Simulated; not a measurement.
# ErHg3, revPBE: a self-consistent calculation at fixed positions

Program: an electronic-structure code (development build), plane waves with its own PAW datasets. The cell is a known structure type with other elements put in, at an estimated volume. It was generated, and needn't be a real material.

## Input

Lengths are in Å, energies in eV and positions fractional. Keys for the starting density, mixing and convergence are left out.

```yaml
crystal:
  lattice:
    - [4.52490997, 0.0, 0.0]
    - [0.0, 4.52490997, 0.0]
    - [0.0, 0.0, 4.52490997]
  atoms:
    - { symbol: Er, position: [0.0, 0.0, 0.0] }
    - { symbol: Hg, position: [0.0, 0.5, 0.5] }
    - { symbol: Hg, position: [0.5, 0.0, 0.5] }
    - { symbol: Hg, position: [0.5, 0.5, 0.0] }
kpoints:
  mp_grid: { grid: [4, 4, 4], shift: [0.5, 0.5, 0.5] }
magnetization:
  spin_polarized: false
scf:
  occupations: { method: gaussian, width: 0.1436 }
  lower_state_search: "off"
hamiltonian:
  pseudopotentials: { kind: paw }
  xc: revpbe
basis:
  ecutwfc: 420
```

## Result

- Free energy: -53566.9827 eV per cell, -13391.7457 eV per atom (its zero depends on the PAW datasets)
- Energy extrapolated to zero smearing: -53566.8321 eV per cell
- Valence electrons: 82
- k-points at the start of the run: 4
- Spin: not polarised

Electrons near each atom are the smooth valence density's integral over a sphere (radii in Å: Er 1.40, Hg 1.40). The spheres may overlap, only waves up to 11 Å⁻¹ are summed, and the values aren't ionic charges.

| Atom | Electrons |
|---|---|
| Er 1 | 19.99 |
| Hg 2 | 18.63 |
| Hg 3 | 18.63 |
| Hg 4 | 18.63 |

Long-wave Fourier components of the smooth valence density, as the integral over the cell of the density times exp(-iG·r), in electrons:

| h k l | d, Å | Re | Im |
|---|---|---|---|
| 0 0 1 | 4.525 | 1.77 | 0.00 |
| 0 1 0 | 4.525 | 1.77 | 0.00 |
| 1 0 0 | 4.525 | 1.77 | 0.00 |
| 0 1 1 | 3.200 | 1.95 | 0.00 |
| 0 1 -1 | 3.200 | 1.95 | 0.00 |
| 1 0 1 | 3.200 | 1.95 | 0.00 |
| 1 0 -1 | 3.200 | 1.95 | 0.00 |
| 1 1 0 | 3.200 | 1.95 | 0.00 |
| 1 -1 0 | 3.200 | 1.95 | 0.00 |
| 1 1 1 | 2.612 | 46.1 | 0.00 |
| 1 1 -1 | 2.612 | 46.1 | 0.00 |
| 1 -1 1 | 2.612 | 46.1 | 0.00 |
| 1 -1 -1 | 2.612 | 46.1 | 0.00 |
| 0 0 2 | 2.263 | 39.5 | 0.00 |

This state isn't known to be the ground state. Spin polarisation was switched off, and a magnetic state may lie much lower.
